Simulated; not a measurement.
# NiZn, PBE: a self-consistent calculation at fixed positions

Program: an electronic-structure code (development build), plane waves with its own PAW datasets. The cell is a known structure type with other elements put in, then strained and with its atoms displaced. It was generated, and needn't be a real material.

## Input

Lengths are in Å, energies in eV and positions fractional. Keys for the starting density, mixing and convergence are left out.

```yaml
crystal:
  lattice:
    - [2.906079, 0.077856, -0.05236]
    - [0.077856, 2.939511, -0.012347]
    - [-0.05236, -0.012347, 2.875094]
  atoms:
    - { symbol: Ni, position: [0.960414, 0.031069, 0.968501] }
    - { symbol: Zn, position: [0.515377, 0.513809, 0.507752] }
kpoints:
  mp_grid: { grid: [6, 6, 6], shift: [0.5, 0.5, 0.0] }
magnetization:
  spin_polarized: false
scf:
  occupations: { method: fermi_dirac }
  lower_state_search: "off"
hamiltonian:
  pseudopotentials: { kind: paw }
  xc: pbe
basis:
  ecutwfc: 420
```

## Result

- Free energy: -9159.0613 eV per cell, -4579.5306 eV per atom (its zero depends on the PAW datasets)
- Energy extrapolated to zero smearing: -9159.0422 eV per cell
- Valence electrons: 30
- k-points at the start of the run: 108
- Spin: not polarised

Electrons near each atom are the smooth valence density's integral over a sphere (radii in Å: Ni 1.38, Zn 1.40). The spheres may overlap, only waves up to 11 Å⁻¹ are summed, and the values aren't ionic charges.

| Atom | Electrons |
|---|---|
| Ni 1 | 17.75 |
| Zn 2 | 11.64 |

Long-wave Fourier components of the smooth valence density, as its integral over the cell times exp(-iG·r), in electrons:

| h k l | d, Å | Re | Im |
|---|---|---|---|
| 0 1 0 | 2.936 | 4.93 | -1.91 |
| 1 0 0 | 2.902 | 4.75 | 4.13 |
| 0 0 1 | 2.874 | 4.85 | 3.04 |
| 1 1 0 | 2.121 | 17.5 | -0.63 |
| 1 0 -1 | 2.079 | 17.3 | 0.23 |
| 0 1 -1 | 2.061 | 16.4 | -4.35 |
| 0 1 1 | 2.047 | 17.1 | -0.84 |
| 1 -1 0 | 2.011 | 15.9 | 4.45 |
| 1 0 1 | 2.006 | 15.7 | 3.61 |
| 1 1 -1 | 1.733 | 3.57 | -0.58 |
| 1 1 1 | 1.681 | 3.36 | 3.48 |
| 1 -1 -1 | 1.663 | 3.19 | 1.94 |
| 1 -1 1 | 1.633 | 1.66 | 5.49 |
| 0 2 0 | 1.468 | 11.7 | -3.72 |

This state isn't known to be the ground state.
